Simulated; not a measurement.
# Ga2As2Ta2, PBE: a self-consistent calculation at fixed positions

Program: an electronic-structure code (development build), plane waves with its own PAW datasets. The cell is a known structure type with other elements put in, at an estimated volume. It was generated, and needn't be a real material.

## Input

Lengths are in Å, energies in eV and positions fractional. Keys for the starting density, mixing and convergence are left out.

```yaml
crystal:
  lattice:
    - [3.587169, 0.0, 0.0]
    - [0.0, 3.587169, 0.0]
    - [0.0, 0.0, 8.054984]
  atoms:
    - { symbol: Ga, position: [0.0, 0.0, 0.0] }
    - { symbol: Ga, position: [0.5, 0.5, 0.0] }
    - { symbol: As, position: [0.5, 0.0, 0.609] }
    - { symbol: As, position: [0.0, 0.5, 0.391] }
    - { symbol: Ta, position: [0.5, 0.0, 0.256] }
    - { symbol: Ta, position: [0.0, 0.5, 0.744] }
kpoints:
  mp_grid: { grid: [5, 5, 3], shift: [0.5, 0.5, 0.5] }
magnetization:
  spin_polarized: false
scf:
  occupations: { method: fermi_dirac }
  lower_state_search: "off"
hamiltonian:
  pseudopotentials: { kind: paw }
  xc: pbe
basis:
  ecutwfc: 420
```

## Result

- Free energy: -37144.5606 eV per cell, -6190.7601 eV per atom (its zero depends on the PAW datasets)
- Energy extrapolated to zero smearing: -37144.5165 eV per cell
- Valence electrons: 82
- k-points at the start of the run: 12
- Spin: not polarised

Electrons near each atom are the smooth valence density's integral over a sphere (radii in Å: Ga 1.40, As 1.40, Ta 1.40). The spheres may overlap, only waves up to 11 Å⁻¹ are summed, and the values aren't ionic charges.

| Atom | Electrons |
|---|---|
| Ga 1 | 12.50 |
| Ga 2 | 12.50 |
| As 3 | 14.14 |
| As 4 | 14.14 |
| Ta 5 | 11.11 |
| Ta 6 | 11.11 |

Long-wave Fourier components of the smooth valence density, as its integral over the cell times exp(-iG·r), in electrons:

| h k l | d, Å | Re | Im |
|---|---|---|---|
| 0 0 1 | 8.055 | 1.84 | 0.00 |
| 0 0 2 | 4.027 | 8.29 | 0.00 |
| 0 1 1 | 3.277 | 0.00 | -0.95 |
| 0 1 -1 | 3.277 | 0.00 | 0.95 |
| 1 0 1 | 3.277 | 0.00 | 0.95 |
| 1 0 -1 | 3.277 | 0.00 | -0.95 |
| 0 0 3 | 2.685 | 26.9 | 0.00 |
| 0 1 2 | 2.679 | 0.00 | -17.3 |
| 0 1 -2 | 2.679 | 0.00 | 17.3 |
| 1 0 2 | 2.679 | 0.00 | 17.3 |
| 1 0 -2 | 2.679 | 0.00 | -17.3 |
| 1 1 0 | 2.537 | -11.7 | 0.00 |
| 1 -1 0 | 2.537 | -11.7 | 0.00 |
| 1 1 1 | 2.419 | 29.5 | 0.00 |

This state isn't known to be the ground state.
